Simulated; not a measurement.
# Cd2V6, a composed functional: a self-consistent calculation at fixed positions

Program: an electronic-structure code (development build), plane waves with its own PAW datasets. The cell is strained, with displaced atoms. It was generated, and needn't be a real material.

## Input

Lengths are in Å, energies in eV and positions fractional. Keys for the starting density, mixing and convergence are left out.

```yaml
crystal:
  lattice:
    - [9.879079, 0.031505, 0.074588]
    - [0.015753, 5.054786, 0.035337]
    - [0.037294, 0.035337, 4.982974]
  atoms:
    - { symbol: Cd, position: [0.987072, 0.006637, 0.014161] }
    - { symbol: Cd, position: [0.535321, 0.049888, 0.974674] }
    - { symbol: V, position: [0.281781, 0.050794, 0.501192] }
    - { symbol: V, position: [0.727081, 0.019203, 0.493009] }
    - { symbol: V, position: [0.008256, 0.546973, 0.547971] }
    - { symbol: V, position: [0.507725, 0.486889, 0.477686] }
    - { symbol: V, position: [0.275172, 0.50225, 0.013428] }
    - { symbol: V, position: [0.744173, 0.549901, 0.040094] }
kpoints:
  mp_grid: { grid: [2, 4, 4], shift: [0.5, 0.0, 0.0] }
magnetization:
  spin_polarized: false
scf:
  occupations: { method: gaussian, width: 0.1463 }
  lower_state_search: "off"
hamiltonian:
  pseudopotentials: { kind: paw }
  xc: { exchange: slater, correlation: pbe }
basis:
  ecutwfc: 420
```

## Result

- Free energy: -33118.2003 eV per cell, -4139.7750 eV per atom (its zero depends on the PAW datasets)
- Energy extrapolated to zero smearing: -33118.0432 eV per cell
- Valence electrons: 118
- k-points at the start of the run: 16
- Spin: not polarised

Electrons near each atom are the smooth valence density's integral over a sphere (radii in Å: Cd 1.40, V 1.40). The spheres may overlap, only waves up to 11 Å⁻¹ are summed, and the values aren't ionic charges.

| Atom | Electrons |
|---|---|
| Cd 1 | 18.49 |
| Cd 2 | 18.56 |
| V 3 | 11.36 |
| V 4 | 11.41 |
| V 5 | 11.33 |
| V 6 | 11.43 |
| V 7 | 11.36 |
| V 8 | 11.39 |

Long-wave Fourier components of the smooth valence density, as its integral over the cell times exp(-iG·r), in electrons:

| h k l | d, Å | Re | Im |
|---|---|---|---|
| 1 0 0 | 9.878 | -6.24 | 6.01 |
| 0 1 0 | 5.054 | 12.2 | -5.01 |
| 0 0 1 | 4.982 | 12.6 | -1.16 |
| 2 0 0 | 4.939 | 12.5 | -3.05 |
| 1 1 0 | 4.511 | -3.57 | 14.6 |
| 1 -1 0 | 4.488 | 3.81 | -3.12 |
| 1 0 1 | 4.475 | 4.47 | 5.45 |
| 1 0 -1 | 4.422 | 0.40 | 3.84 |
| 0 1 1 | 3.573 | 11.4 | 2.18 |
| 2 1 0 | 3.543 | 9.72 | -5.41 |
| 2 0 1 | 3.534 | 11.2 | 4.68 |
| 0 1 -1 | 3.524 | 10.4 | -2.29 |
| 2 -1 0 | 3.522 | 11.1 | -1.21 |
| 2 0 -1 | 3.482 | 8.56 | -6.43 |

This state isn't known to be the ground state.
